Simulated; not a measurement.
# P2Ni2Y, PBE: a self-consistent calculation at fixed positions

Program: an electronic-structure code (development build), plane waves with its own PAW datasets. The cell is strained, with displaced atoms. It was generated, and needn't be a real material.

## Input

Lengths are in Å, energies in eV and positions fractional. Keys for the starting density, mixing and convergence are left out.

```yaml
crystal:
  lattice:
    - [0.09245, 3.944357, -0.102457]
    - [3.725852, 0.09245, -0.14806]
    - [2.088174, 2.142287, -4.801731]
  atoms:
    - { symbol: P, position: [0.392555, 0.42212, 0.237995] }
    - { symbol: P, position: [0.599697, 0.592874, 0.757396] }
    - { symbol: Ni, position: [0.732505, 0.249456, 0.515559] }
    - { symbol: Ni, position: [0.225652, 0.718808, 0.515151] }
    - { symbol: "Y", position: [0.973515, 0.053846, 0.998804] }
kpoints:
  mp_grid: { grid: [5, 5, 4], shift: [0.5, 0.5, 0.5] }
magnetization:
  spin_polarized: false
scf:
  occupations: { method: gaussian, width: 0.0251 }
  lower_state_search: "off"
hamiltonian:
  pseudopotentials: { kind: paw }
  xc: pbe
basis:
  ecutwfc: 420
```

## Result

- Free energy: -17043.8150 eV per cell, -3408.7630 eV per atom (its zero depends on the PAW datasets)
- Energy extrapolated to zero smearing: -17043.8148 eV per cell
- Valence electrons: 57
- k-points at the start of the run: 50
- Spin: not polarised

Electrons near each atom are the smooth valence density's integral over a sphere (radii in Å: P 1.39, Ni 1.38, Y 1.40). The spheres may overlap, only waves up to 11 Å⁻¹ are summed, and the values aren't ionic charges.

| Atom | Electrons |
|---|---|
| P 1 | 5.08 |
| P 2 | 5.31 |
| Ni 3 | 18.25 |
| Ni 4 | 18.28 |
| Y 5 | 9.14 |

Long-wave Fourier components of the smooth valence density, as its integral over the cell times exp(-iG·r), in electrons:

| h k l | d, Å | Re | Im |
|---|---|---|---|
| 0 0 1 | 4.661 | -23.4 | 3.15 |
| 1 0 1 | 3.693 | 2.43 | 1.00 |
| 1 0 0 | 3.564 | 2.98 | 1.05 |
| 0 1 1 | 3.545 | 6.14 | -1.98 |
| 0 1 0 | 3.364 | -0.94 | -2.12 |
| 1 1 1 | 2.765 | -18.3 | -4.33 |
| 1 -1 0 | 2.643 | -19.0 | 1.54 |
| 1 0 2 | 2.500 | 6.27 | 0.80 |
| 1 1 2 | 2.480 | 27.9 | 0.29 |
| 0 1 2 | 2.478 | 3.15 | -1.10 |
| 1 0 -1 | 2.382 | 4.29 | 0.51 |
| 0 0 2 | 2.331 | 25.1 | -4.55 |
| 1 -1 -1 | 2.320 | 26.3 | 4.73 |
| 0 1 -1 | 2.299 | 6.22 | -0.81 |

This state isn't known to be the ground state.
